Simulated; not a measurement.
# YbPO6Ba2, PBE: a self-consistent calculation at fixed positions

Program: an electronic-structure code (development build), plane waves with its own PAW datasets. The cell is a slab in vacuum. It was generated, and needn't be a real material.

## Input

Lengths are in Å, energies in eV and positions fractional. Keys for the starting density, mixing and convergence are left out.

```yaml
crystal:
  lattice:
    - [5.724066, 0.0, 0.0]
    - [2.873245, -4.946629, 0.0]
    - [0.0, 0.0, 15.853005]
  atoms:
    - { symbol: Yb, position: [0.710785, 0.706094, 0.179539], spin: 1.0 }
    - { symbol: P, position: [0.017132, 0.026678, 0.028478], spin: 0.0 }
    - { symbol: O, position: [0.885218, 0.348288, 0.104043], spin: 0.0 }
    - { symbol: O, position: [0.546832, 0.540859, 0.268147], spin: 0.0 }
    - { symbol: O, position: [0.530734, 0.057672, 0.255924], spin: 0.0 }
    - { symbol: O, position: [0.887939, 0.849885, 0.104106], spin: 0.0 }
    - { symbol: O, position: [0.372403, 0.844377, 0.101452], spin: 0.0 }
    - { symbol: O, position: [0.022745, 0.56496, 0.253464], spin: 0.0 }
    - { symbol: Ba, position: [0.394113, 0.359347, 0.113265], spin: 0.0 }
    - { symbol: Ba, position: [0.059123, 0.013857, 0.25525], spin: 0.0 }
kpoints:
  mp_grid: { grid: [4, 4, 1], shift: [0.0, 0.0, 0.0] }
magnetization:
  spin_polarized: true
scf:
  occupations: { method: gaussian, width: 0.0314 }
hamiltonian:
  pseudopotentials: { kind: paw }
  xc: pbe
basis:
  ecutwfc: 420
```

## Result

- Free energy: -29855.5802 eV per cell, -2985.5580 eV per atom (its zero depends on the PAW datasets)
- Energy extrapolated to zero smearing: -29855.5774 eV per cell
- Valence electrons: 85
- k-points at the start of the run: 10
- Spin: collinear
- Total spin moment of the cell: about 3.0 μB

Electrons near each atom are the smooth valence density's integral over a sphere (radii in Å: Yb 1.40, P 1.39, O 0.95, Ba 1.40). The spheres may overlap, only waves up to 11 Å⁻¹ are summed, and the values aren't ionic charges. The spin moments are the program's own, from other spheres that don't overlap.

| Atom | Electrons | Spin moment, μB |
|---|---|---|
| Yb 1 | 22.91 | 0.93 |
| P 2 | 4.30 | 0.03 |
| O 3 | 5.60 | 0.02 |
| O 4 | 5.44 | 0.68 |
| O 5 | 5.48 | 0.56 |
| O 6 | 5.67 | 0.03 |
| O 7 | 5.59 | 0.02 |
| O 8 | 5.56 | 0.49 |
| Ba 9 | 7.40 | 0.00 |
| Ba 10 | 7.37 | 0.00 |

Long-wave Fourier components of the smooth valence density, as its integral over the cell times exp(-iG·r), in electrons:

| h k l | d, Å | Re | Im |
|---|---|---|---|
| 0 0 1 | 15.853 | 34.8 | -66.6 |
| 0 0 2 | 7.926 | -30.0 | -41.2 |
| 0 0 3 | 5.284 | -23.3 | 5.03 |
| 1 1 0 | 4.959 | -12.1 | -9.91 |
| 1 0 0 | 4.950 | -1.71 | 18.2 |
| 0 1 0 | 4.947 | -2.26 | 19.7 |
| 1 1 1 | 4.733 | -11.8 | 8.90 |
| 1 1 -1 | 4.733 | 4.28 | -18.1 |
| 1 0 1 | 4.725 | 17.9 | 11.3 |
| 1 0 -1 | 4.725 | -15.2 | 3.71 |
| 0 1 1 | 4.722 | 18.5 | 11.9 |
| 0 1 -1 | 4.722 | -17.3 | 3.49 |
| 1 1 2 | 4.204 | 6.26 | 15.5 |
| 1 1 -2 | 4.204 | 19.7 | -7.29 |

This state isn't known to be the ground state.
